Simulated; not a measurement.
# LiRhO6, revPBE with spin-orbit coupling: a self-consistent calculation at fixed positions

Program: an electronic-structure code (development build), plane waves with its own PAW datasets. The cell is a known structure type with other elements put in, at an estimated volume. It was generated, and needn't be a real material.

## Input

Lengths are in Å, energies in eV and positions fractional. Keys for the starting density, mixing and convergence are left out.

```yaml
crystal:
  lattice:
    - [2.349007, 4.068597, 0.0]
    - [-2.349007, 4.068597, 0.0]
    - [0.0, -2.712398, 4.229559]
  atoms:
    - { symbol: Li, position: [0.5, 0.5, 0.5] }
    - { symbol: Rh, position: [0.0, 0.0, 0.0] }
    - { symbol: O, position: [0.2352, 0.8902, 0.7615] }
    - { symbol: O, position: [0.6361, 0.2352, 0.7615] }
    - { symbol: O, position: [0.8902, 0.6361, 0.7615] }
    - { symbol: O, position: [0.7648, 0.1098, 0.2385] }
    - { symbol: O, position: [0.3639, 0.7648, 0.2385] }
    - { symbol: O, position: [0.1098, 0.3639, 0.2385] }
kpoints:
  mp_grid: { grid: [5, 5, 4], shift: [0.0, 0.0, 0.5] }
magnetization:
  noncollinear: true
  spin_orbit: true
scf:
  occupations: { method: fermi_dirac }
hamiltonian:
  pseudopotentials: { kind: paw_fr }
  xc: revpbe
basis:
  ecutwfc: 420
```

## Result

- Free energy: -10009.4708 eV per cell, -1251.1838 eV per atom (its zero depends on the PAW datasets)
- Energy extrapolated to zero smearing: -10009.3017 eV per cell
- Valence electrons: 56
- k-points at the start of the run: 50
- Spin: spinor wavefunctions, with every site's spin moment under 0.01 μB

Electrons near each atom are the smooth valence density's integral over a sphere (radii in Å: Li 1.40, Rh 1.40, O 0.95). The spheres may overlap, only waves up to 11 Å⁻¹ are summed, and the values aren't ionic charges.

| Atom | Electrons |
|---|---|
| Li 1 | 4.58 |
| Rh 2 | 19.66 |
| O 3 | 5.60 |
| O 4 | 5.60 |
| O 5 | 5.60 |
| O 6 | 5.60 |
| O 7 | 5.60 |
| O 8 | 5.60 |

Long-wave Fourier components of the smooth valence density, as its integral over the cell times exp(-iG·r), in electrons:

| h k l | d, Å | Re | Im |
|---|---|---|---|
| 0 0 1 | 4.230 | 12.7 | 0.00 |
| 0 1 0 | 3.874 | 12.1 | 0.00 |
| 1 0 0 | 3.874 | 12.1 | 0.00 |
| 1 1 -1 | 3.874 | 12.1 | 0.00 |
| 0 1 -1 | 3.425 | 17.2 | 0.00 |
| 1 0 -1 | 3.425 | 17.2 | 0.00 |
| 1 1 0 | 3.425 | 17.2 | 0.00 |
| 0 1 1 | 2.502 | 7.55 | 0.00 |
| 1 0 1 | 2.502 | 7.55 | 0.00 |
| 1 1 -2 | 2.502 | 7.55 | 0.00 |
| 1 2 -1 | 2.349 | -0.25 | 0.00 |
| 1 -1 0 | 2.349 | -0.25 | 0.00 |
| 2 1 -1 | 2.349 | -0.25 | 0.00 |
| 0 1 -2 | 2.153 | 4.75 | 0.00 |

A later search on this cell and these settings reached a state 21 meV per atom lower, so the state above isn't the ground state.
